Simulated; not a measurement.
# Ga2CdS4, r2SCAN: a self-consistent calculation at fixed positions

Program: an electronic-structure code (development build), plane waves with its own PAW datasets. The cell is strained, with displaced atoms. It was generated, and needn't be a real material.

## Input

Lengths are in Å, energies in eV and positions fractional. Keys for the starting density, mixing and convergence are left out.

```yaml
crystal:
  lattice:
    - [-0.00195, 5.679634, 0.015096]
    - [5.668021, -0.00195, 0.002841]
    - [2.830469, 2.825205, -5.133662]
  atoms:
    - { symbol: Ga, position: [0.50895, 0.51235, 0.990172] }
    - { symbol: Ga, position: [0.775083, 0.235384, 0.497073] }
    - { symbol: Cd, position: [0.992065, 0.983012, 0.003355] }
    - { symbol: S, position: [0.400307, 0.404887, 0.725272] }
    - { symbol: S, position: [0.598113, 0.098207, 0.281197] }
    - { symbol: S, position: [0.877941, 0.886959, 0.695754] }
    - { symbol: S, position: [0.136754, 0.59595, 0.275147] }
kpoints:
  mp_grid: { grid: [4, 4, 4], shift: [0.5, 0.5, 0.0] }
magnetization:
  spin_polarized: false
scf:
  occupations: { method: gaussian, width: 0.2638 }
  lower_state_search: "off"
hamiltonian:
  pseudopotentials: { kind: paw }
  xc: r2scan
basis:
  ecutwfc: 500
```

## Result

- Free energy: -19477.1573 eV per cell, -2782.4510 eV per atom (its zero depends on the PAW datasets)
- Energy extrapolated to zero smearing: -19477.1573 eV per cell
- Valence electrons: 70
- k-points at the start of the run: 32
- Spin: not polarised

Electrons near each atom are the smooth valence density's integral over a sphere (radii in Å: Ga 1.40, Cd 1.40, S 1.32). The spheres may overlap, only waves up to 11 Å⁻¹ are summed, and the values aren't ionic charges.

| Atom | Electrons |
|---|---|
| Ga 1 | 11.99 |
| Ga 2 | 12.30 |
| Cd 3 | 18.69 |
| S 4 | 5.29 |
| S 5 | 5.29 |
| S 6 | 5.49 |
| S 7 | 5.35 |

Long-wave Fourier components of the smooth valence density, as the integral over the cell of the density times exp(-iG·r), in electrons:

| h k l | d, Å | Re | Im |
|---|---|---|---|
| 0 0 1 | 5.143 | 13.2 | -0.05 |
| 1 0 0 | 4.983 | 6.48 | 11.9 |
| 0 1 0 | 4.966 | 6.53 | -7.95 |
| 0 1 1 | 4.962 | 3.68 | 11.6 |
| 1 0 1 | 4.961 | 3.02 | -10.9 |
| 1 -1 0 | 4.013 | 16.0 | 3.17 |
| 1 1 1 | 4.011 | 15.5 | 2.02 |
| 1 1 0 | 3.169 | 32.2 | 11.6 |
| 1 -1 -1 | 3.169 | 31.2 | -14.7 |
| 1 -1 1 | 3.159 | 32.1 | 8.51 |
| 1 1 2 | 3.156 | 33.0 | -9.73 |
| 1 0 -1 | 2.942 | 3.40 | -7.10 |
| 0 1 -1 | 2.935 | 3.51 | 11.6 |
| 0 1 2 | 2.932 | 6.79 | -8.67 |

This state isn't known to be the ground state.
